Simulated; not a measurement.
# Cu4La4Se4O4, r2SCAN: a self-consistent calculation at fixed positions

Program: an electronic-structure code (development build), plane waves with its own PAW datasets. The cell is a slab in vacuum. It was generated, and needn't be a real material.

## Input

Lengths are in Å, energies in eV and positions fractional. Keys for the starting density, mixing and convergence are left out.

```yaml
crystal:
  lattice:
    - [3.881675, 0.0, 0.0]
    - [-0.038464, 8.582894, 0.0]
    - [0.0, 0.0, 22.92612594]
  atoms:
    - { symbol: Cu, position: [0.743601, 0.502525, 0.37135843] }
    - { symbol: Cu, position: [0.736316, 0.503162, 0.54099413] }
    - { symbol: Cu, position: [0.242708, 0.503014, 0.46022127] }
    - { symbol: Cu, position: [0.2349, 0.4989, 0.62789724] }
    - { symbol: La, position: [0.243254, 0.14054, 0.37075606] }
    - { symbol: La, position: [0.232296, 0.138634, 0.54238165] }
    - { symbol: La, position: [0.727335, 0.861343, 0.46053] }
    - { symbol: La, position: [0.738859, 0.862191, 0.6256696] }
    - { symbol: Se, position: [0.2438, 0.668441, 0.37507739] }
    - { symbol: Se, position: [0.228741, 0.676079, 0.54287224] }
    - { symbol: Se, position: [0.745033, 0.329672, 0.4552186] }
    - { symbol: Se, position: [0.720819, 0.331416, 0.62625423] }
    - { symbol: O, position: [0.730067, 0.002442, 0.37308395] }
    - { symbol: O, position: [0.720852, 0.997337, 0.54316146] }
    - { symbol: O, position: [0.242421, 0.003547, 0.45586001] }
    - { symbol: O, position: [0.237804, 0.99608, 0.62924395] }
kpoints:
  mp_grid: { grid: [5, 2, 1], shift: [0.0, 0.5, 0.0] }
magnetization:
  spin_polarized: false
scf:
  occupations: { method: fermi_dirac }
  lower_state_search: "off"
hamiltonian:
  pseudopotentials: { kind: paw }
  xc: r2scan
efield:
  axis: 3
  dipole_correction: true
basis:
  ecutwfc: 500
```

## Result

- Free energy: -75789.9522 eV per cell, -4736.8720 eV per atom (its zero depends on the PAW datasets)
- Energy extrapolated to zero smearing: -75789.9448 eV per cell
- Valence electrons: 208
- k-points at the start of the run: 5
- Spin: not polarised

Electrons near each atom are the smooth valence density's integral over a sphere (radii in Å: Cu 1.40, La 1.40, Se 1.40, O 0.95). The spheres may overlap, only waves up to 11 Å⁻¹ are summed, and the values aren't ionic charges.

| Atom | Electrons |
|---|---|
| Cu 1 | 18.53 |
| Cu 2 | 18.74 |
| Cu 3 | 18.77 |
| Cu 4 | 18.51 |
| La 5 | 8.34 |
| La 6 | 8.40 |
| La 7 | 8.43 |
| La 8 | 8.39 |
| Se 9 | 15.16 |
| Se 10 | 15.34 |
| Se 11 | 15.30 |
| Se 12 | 15.16 |
| O 13 | 5.71 |
| O 14 | 5.85 |
| O 15 | 5.81 |
| O 16 | 5.73 |

Long-wave Fourier components of the smooth valence density, as the integral over the cell of the density times exp(-iG·r), in electrons:

| h k l | d, Å | Re | Im |
|---|---|---|---|
| 0 0 1 | 22.926 | -171 | 0.03 |
| 0 0 2 | 11.463 | 83.9 | -0.17 |
| 0 1 0 | 8.583 | -54.5 | 1.06 |
| 0 1 1 | 8.038 | 50.5 | -1.01 |
| 0 1 -1 | 8.038 | 39.7 | -1.48 |
| 0 0 3 | 7.642 | 3.30 | 0.36 |
| 0 1 2 | 6.870 | -28.0 | 1.19 |
| 0 1 -2 | 6.870 | -16.8 | 1.95 |
| 0 0 4 | 5.731 | -46.2 | -0.42 |
| 0 1 3 | 5.707 | -2.29 | -1.20 |
| 0 1 -3 | 5.707 | 0.18 | -1.98 |
| 0 1 4 | 4.766 | 25.7 | 0.82 |
| 0 1 -4 | 4.766 | 0.56 | 1.45 |
| 0 0 5 | 4.585 | 34.7 | 0.28 |

This state isn't known to be the ground state.
